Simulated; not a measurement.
# O8Y4Ca2, r2SCAN: a self-consistent calculation at fixed positions

Program: an electronic-structure code (development build), plane waves with its own PAW datasets. The cell is a known structure type with other elements put in, at an estimated volume. It was generated, and needn't be a real material.

## Input

Lengths are in Å, energies in eV and positions fractional. Keys for the starting density, mixing and convergence are left out.

```yaml
crystal:
  lattice:
    - [6.053173, 0.0, 0.0]
    - [0.0, 4.099401, 0.0]
    - [-1.514208, 0.0, 7.536799]
  atoms:
    - { symbol: O, position: [0.6377, 0.25, 0.0746] }
    - { symbol: O, position: [0.3623, 0.75, 0.9254] }
    - { symbol: O, position: [0.1361, 0.25, 0.0713] }
    - { symbol: O, position: [0.8639, 0.75, 0.9287] }
    - { symbol: "Y", position: [0.3434, 0.25, 0.8882] }
    - { symbol: "Y", position: [0.6566, 0.75, 0.1118] }
    - { symbol: Ca, position: [0.7309, 0.25, 0.4273] }
    - { symbol: Ca, position: [0.2691, 0.75, 0.5727] }
    - { symbol: O, position: [0.5472, 0.25, 0.6968] }
    - { symbol: O, position: [0.4528, 0.75, 0.3032] }
    - { symbol: O, position: [0.0612, 0.25, 0.6934] }
    - { symbol: O, position: [0.9388, 0.75, 0.3066] }
    - { symbol: "Y", position: [0.8454, 0.25, 0.871] }
    - { symbol: "Y", position: [0.1546, 0.75, 0.129] }
kpoints:
  mp_grid: { grid: [3, 5, 3], shift: [0.5, 0.0, 0.0] }
magnetization:
  spin_polarized: false
scf:
  occupations: { method: fermi_dirac }
  lower_state_search: "off"
hamiltonian:
  pseudopotentials: { kind: paw }
  xc: r2scan
basis:
  ecutwfc: 500
```

## Result

- Free energy: -23652.0279 eV per cell, -1689.4306 eV per atom (its zero depends on the PAW datasets)
- Energy extrapolated to zero smearing: -23652.0279 eV per cell
- Valence electrons: 112
- k-points at the start of the run: 15
- Spin: not polarised

Electrons near each atom are the smooth valence density's integral over a sphere (radii in Å: O 0.95, Y 1.40, Ca 1.40). The spheres may overlap, only waves up to 11 Å⁻¹ are summed, and the values aren't ionic charges.

| Atom | Electrons |
|---|---|
| O 1 | 5.97 |
| O 2 | 5.97 |
| O 3 | 5.96 |
| O 4 | 5.96 |
| Y 5 | 10.03 |
| Y 6 | 10.03 |
| Ca 7 | 8.35 |
| Ca 8 | 8.35 |
| O 9 | 5.79 |
| O 10 | 5.79 |
| O 11 | 5.80 |
| O 12 | 5.80 |
| Y 13 | 9.84 |
| Y 14 | 9.84 |

Long-wave Fourier components of the smooth valence density, as the integral over the cell of the density times exp(-iG·r), in electrons:

| h k l | d, Å | Re | Im |
|---|---|---|---|
| 0 0 1 | 7.537 | 24.9 | 0.00 |
| 1 0 0 | 5.935 | -2.02 | 0.00 |
| 1 0 -1 | 5.185 | -5.70 | 0.00 |
| 1 0 1 | 4.272 | 7.43 | 0.00 |
| 0 0 2 | 3.768 | 6.12 | 0.00 |
| 0 1 1 | 3.601 | 22.2 | 0.00 |
| 0 1 -1 | 3.601 | -22.2 | 0.00 |
| 1 0 -2 | 3.509 | 8.71 | 0.00 |
| 1 1 0 | 3.373 | 11.3 | 0.00 |
| 1 -1 0 | 3.373 | -11.3 | 0.00 |
| 1 1 -1 | 3.216 | -12.0 | 0.00 |
| 1 -1 -1 | 3.216 | 12.0 | 0.00 |
| 2 0 -1 | 2.967 | 8.44 | 0.00 |
| 2 0 0 | 2.967 | -7.21 | 0.00 |

This state isn't known to be the ground state.
